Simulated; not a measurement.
# Ge2Mg4, PBEsol: a self-consistent calculation at fixed positions

Program: an electronic-structure code (development build), plane waves with its own PAW datasets. The cell is strained, with displaced atoms. It was generated, and needn't be a real material.

## Input

Lengths are in Å, energies in eV and positions fractional. Keys for the starting density, mixing and convergence are left out.

```yaml
crystal:
  lattice:
    - [-3.22548, 6.474905, 3.162705]
    - [3.160607, -0.019498, 3.136828]
    - [3.193028, 3.247186, -0.051919]
  atoms:
    - { symbol: Ge, position: [0.987001, 0.998039, 0.031018] }
    - { symbol: Ge, position: [0.461606, 0.482545, 0.005464] }
    - { symbol: Mg, position: [0.102378, 0.340022, 0.274383] }
    - { symbol: Mg, position: [0.616248, 0.849655, 0.291939] }
    - { symbol: Mg, position: [0.348776, 0.052007, 0.789119] }
    - { symbol: Mg, position: [0.845469, 0.628131, 0.841169] }
kpoints:
  mp_grid: { grid: [3, 5, 5], shift: [0.5, 0.0, 0.5] }
magnetization:
  spin_polarized: false
scf:
  occupations: { method: gaussian, width: 0.1228 }
  lower_state_search: "off"
hamiltonian:
  pseudopotentials: { kind: paw }
  xc: pbesol
basis:
  ecutwfc: 420
```

## Result

- Free energy: -16156.4036 eV per cell, -2692.7339 eV per atom (its zero depends on the PAW datasets)
- Energy extrapolated to zero smearing: -16156.4030 eV per cell
- Valence electrons: 68
- k-points at the start of the run: 38
- Spin: not polarised

Electrons near each atom are the smooth valence density's integral over a sphere (radii in Å: Ge 1.40, Mg 1.40). The spheres may overlap, only waves up to 11 Å⁻¹ are summed, and the values aren't ionic charges.

| Atom | Electrons |
|---|---|
| Ge 1 | 13.10 |
| Ge 2 | 13.06 |
| Mg 3 | 9.00 |
| Mg 4 | 8.91 |
| Mg 5 | 8.99 |
| Mg 6 | 8.93 |

Long-wave Fourier components of the smooth valence density, as its integral over the cell times exp(-iG·r), in electrons:

| h k l | d, Å | Re | Im |
|---|---|---|---|
| 1 0 0 | 7.417 | 0.68 | -1.34 |
| 1 0 1 | 3.922 | 3.18 | -3.53 |
| 0 1 1 | 3.828 | -4.50 | 1.31 |
| 0 1 0 | 3.824 | 2.42 | 1.81 |
| 0 0 1 | 3.738 | 24.6 | -3.59 |
| 2 0 0 | 3.708 | 18.1 | 6.26 |
| 1 -1 0 | 3.687 | 22.3 | 2.64 |
| 1 1 1 | 3.658 | 19.6 | 3.29 |
| 2 0 1 | 3.247 | -9.54 | 5.15 |
| 1 -1 -1 | 3.192 | -7.12 | -2.13 |
| 1 1 0 | 3.169 | -7.40 | -5.13 |
| 1 0 -1 | 2.956 | 0.67 | 2.35 |
| 2 -1 0 | 2.948 | 2.23 | 1.38 |
| 2 1 1 | 2.916 | -3.63 | -8.09 |

This state isn't known to be the ground state.
